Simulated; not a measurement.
# Ga5UNi, PBE: a self-consistent calculation at fixed positions

Program: an electronic-structure code (development build), plane waves with its own PAW datasets. The cell matches entry 1527880 of the Crystallography Open Database, at 1.035 times its volume per atom.

## Input

Lengths are in Å, energies in eV and positions fractional. Keys for the starting density, mixing and convergence are left out.

```yaml
crystal:
  lattice:
    - [4.27938187, 0.0, 0.0]
    - [0.0, 4.27938187, 0.0]
    - [0.0, 0.0, 6.8514613]
  atoms:
    - { symbol: Ga, position: [0.0, 0.5, 0.3129] }
    - { symbol: Ga, position: [0.5, 0.0, 0.3129] }
    - { symbol: Ga, position: [0.0, 0.5, 0.6871] }
    - { symbol: Ga, position: [0.5, 0.0, 0.6871] }
    - { symbol: Ga, position: [0.5, 0.5, 0.0] }
    - { symbol: U, position: [0.0, 0.0, 0.0] }
    - { symbol: Ni, position: [0.0, 0.0, 0.5] }
kpoints:
  mp_grid: { grid: [4, 4, 3], shift: [0.0, 0.0, 0.5] }
magnetization:
  spin_polarized: true
scf:
  occupations: { method: fermi_dirac, width: 0.0658 }
hamiltonian:
  pseudopotentials: { kind: paw }
  xc: pbe
basis:
  ecutwfc: 420
```

## Result

- Free energy: -38847.6667 eV per cell, -5549.6667 eV per atom (its zero depends on the PAW datasets)
- Energy extrapolated to zero smearing: -38847.6197 eV per cell
- Valence electrons: 97
- k-points at the start of the run: 12
- Spin: collinear
- Total spin moment of the cell: about 1.5 μB

Electrons near each atom are the smooth valence density's integral over a sphere (radii in Å: Ga 1.40, U 1.40, Ni 1.38). The spheres may overlap, only waves up to 11 Å⁻¹ are summed, and the values aren't ionic charges. The spin moments are the program's own, from other spheres that don't overlap.

| Atom | Electrons | Spin moment, μB |
|---|---|---|
| Ga 1 | 12.13 | -0.01 |
| Ga 2 | 12.13 | -0.01 |
| Ga 3 | 12.13 | -0.01 |
| Ga 4 | 12.13 | -0.01 |
| Ga 5 | 12.01 | 0.01 |
| U 6 | 10.90 | 1.45 |
| Ni 7 | 17.93 | -0.01 |

Long-wave Fourier components of the smooth valence density, as the integral over the cell of the density times exp(-iG·r), in electrons:

| h k l | d, Å | Re | Im |
|---|---|---|---|
| 0 0 1 | 6.851 | -11.9 | 0.00 |
| 0 1 0 | 4.279 | 13.5 | 0.00 |
| 1 0 0 | 4.279 | 13.5 | 0.00 |
| 0 1 1 | 3.630 | -17.7 | 0.00 |
| 0 1 -1 | 3.630 | -17.7 | 0.00 |
| 1 0 1 | 3.630 | -17.7 | 0.00 |
| 1 0 -1 | 3.630 | -17.7 | 0.00 |
| 0 0 2 | 3.426 | 3.53 | 0.00 |
| 1 1 0 | 3.026 | -8.29 | 0.00 |
| 1 -1 0 | 3.026 | -8.29 | 0.00 |
| 1 1 1 | 2.768 | 13.6 | 0.00 |
| 1 1 -1 | 2.768 | 13.6 | 0.00 |
| 1 -1 1 | 2.768 | 13.6 | 0.00 |
| 1 -1 -1 | 2.768 | 13.6 | 0.00 |

This state isn't known to be the ground state. An open f shell has many self-consistent states, and a run often ends in a higher one.
